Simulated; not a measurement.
# CeRbTe2, PBE with spin-orbit coupling: a self-consistent calculation at fixed positions

Program: an electronic-structure code (development build), plane waves with its own PAW datasets. The cell is strained, with displaced atoms. It was generated, and needn't be a real material.

## Input

Lengths are in Å, energies in eV and positions fractional. Keys for the starting density, mixing and convergence are left out.

```yaml
crystal:
  lattice:
    - [4.967578, -0.111706, -0.050125]
    - [-2.58053, 4.041201, 0.052071]
    - [-2.607038, 1.440921, 8.678911]
  atoms:
    - { symbol: Ce, position: [0.017986, 0.974763, 0.005363] }
    - { symbol: Rb, position: [0.481258, 0.538166, 0.463363] }
    - { symbol: Te, position: [0.225595, 0.758017, 0.772361] }
    - { symbol: Te, position: [0.75405, 0.297654, 0.196501] }
kpoints:
  mp_grid: { grid: [5, 5, 2], shift: [0.0, 0.0, 0.0] }
magnetization:
  noncollinear: true
  spin_orbit: true
scf:
  occupations: { method: fermi_dirac }
hamiltonian:
  pseudopotentials: { kind: paw_fr }
  xc: pbe
basis:
  ecutwfc: 420
```

## Result

- Free energy: -23819.6742 eV per cell, -5954.9186 eV per atom (its zero depends on the PAW datasets)
- Energy extrapolated to zero smearing: -23819.5301 eV per cell
- Valence electrons: 53
- k-points at the start of the run: 26
- Spin: spinor wavefunctions, with every site's spin moment under 0.01 μB

Electrons near each atom are the smooth valence density's integral over a sphere (radii in Å: Ce 1.40, Rb 1.40, Te 1.40). The spheres may overlap, only waves up to 11 Å⁻¹ are summed, and the values aren't ionic charges.

| Atom | Electrons |
|---|---|
| Ce 1 | 9.24 |
| Rb 2 | 7.46 |
| Te 3 | 14.12 |
| Te 4 | 14.25 |

Long-wave Fourier components of the smooth valence density, as its integral over the cell times exp(-iG·r), in electrons:

| h k l | d, Å | Re | Im |
|---|---|---|---|
| 0 0 1 | 8.643 | 9.69 | -1.40 |
| 0 0 2 | 4.322 | -8.87 | -2.08 |
| 1 -1 -1 | 4.261 | -3.81 | -3.14 |
| 1 0 0 | 4.069 | 3.19 | -1.28 |
| 1 -1 0 | 4.054 | -11.1 | -5.44 |
| 1 0 -1 | 3.944 | -9.89 | -0.41 |
| 0 1 0 | 3.928 | -1.80 | 2.85 |
| 0 1 1 | 3.820 | -10.8 | 2.52 |
| 1 -1 -2 | 3.626 | 30.8 | -0.88 |
| 1 0 1 | 3.465 | 30.9 | 4.22 |
| 0 1 -1 | 3.374 | 28.2 | -6.35 |
| 1 -1 1 | 3.272 | -4.06 | -5.99 |
| 1 0 -2 | 3.245 | -9.86 | 2.69 |
| 0 1 2 | 3.178 | -6.18 | -0.61 |

A later search on this cell and these settings reached a state 21 meV per atom lower, so the state above isn't the ground state. An open f shell has many self-consistent states, and a run often ends in a higher one.
